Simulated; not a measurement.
# LiF3Br, a composed functional: a self-consistent calculation at fixed positions

Program: an electronic-structure code (development build), plane waves with its own PAW datasets. The system is an isolated atom, molecule or cluster in a periodic box.

## Input

Lengths are in Å, energies in eV and positions fractional. Keys for the starting density, mixing and convergence are left out.

```yaml
crystal:
  lattice:
    - [14.217902, 0.0, 0.0]
    - [0.0, 14.217902, 0.0]
    - [0.0, 0.0, 14.217902]
  atoms:
    - { symbol: Li, position: [0.5, 0.5, 0.5] }
    - { symbol: F, position: [0.576751196, 0.576751196, 0.576751196] }
    - { symbol: F, position: [0.576751196, 0.423248804, 0.423248804] }
    - { symbol: F, position: [0.423248804, 0.576751196, 0.423248804] }
    - { symbol: Br, position: [0.398957683, 0.398957683, 0.601042317] }
kpoints:
  mp_grid: { grid: [1, 1, 1], shift: [0.0, 0.0, 0.0] }
magnetization:
  spin_polarized: false
scf:
  occupations: { method: gaussian, width: 0.0191 }
  lower_state_search: "off"
hamiltonian:
  pseudopotentials: { kind: paw }
  xc: { exchange: { b88: 0.54, slater: 0.46 }, correlation: lyp }
basis:
  ecutwfc: 420
```

## Result

- Free energy: -5321.7527 eV per cell, -1064.3505 eV per atom (its zero depends on the PAW datasets)
- Energy extrapolated to zero smearing: -5321.7329 eV per cell
- Valence electrons: 31
- k-points at the start of the run: 1
- Spin: not polarised

Electrons near each atom are the smooth valence density's integral over a sphere (radii in Å: Li 1.40, F 0.96, Br 1.40). The spheres may overlap, only waves up to 11 Å⁻¹ are summed, and the values aren't ionic charges.

| Atom | Electrons |
|---|---|
| Li 1 | 3.56 |
| F 2 | 6.40 |
| F 3 | 6.40 |
| F 4 | 6.40 |
| Br 5 | 5.63 |

Long-wave Fourier components of the smooth valence density, as its integral over the cell times exp(-iG·r), in electrons:

| h k l | d, Å | Re | Im |
|---|---|---|---|
| 0 0 1 | 14.218 | -26.7 | 0.55 |
| 0 1 0 | 14.218 | -26.7 | -0.55 |
| 1 0 0 | 14.218 | -26.7 | -0.55 |
| 0 1 1 | 10.054 | 23.7 | 0.00 |
| 0 1 -1 | 10.054 | 22.4 | 0.20 |
| 1 0 1 | 10.054 | 23.7 | 0.00 |
| 1 0 -1 | 10.054 | 22.4 | 0.20 |
| 1 1 0 | 10.054 | 22.4 | 0.20 |
| 1 -1 0 | 10.054 | 23.7 | 0.00 |
| 1 1 1 | 8.209 | -20.4 | -3.12 |
| 1 1 -1 | 8.209 | -18.9 | 3.95 |
| 1 -1 1 | 8.209 | -20.4 | 3.12 |
| 1 -1 -1 | 8.209 | -20.4 | -3.12 |
| 0 0 2 | 7.109 | 15.8 | 0.10 |

This state isn't known to be the ground state.
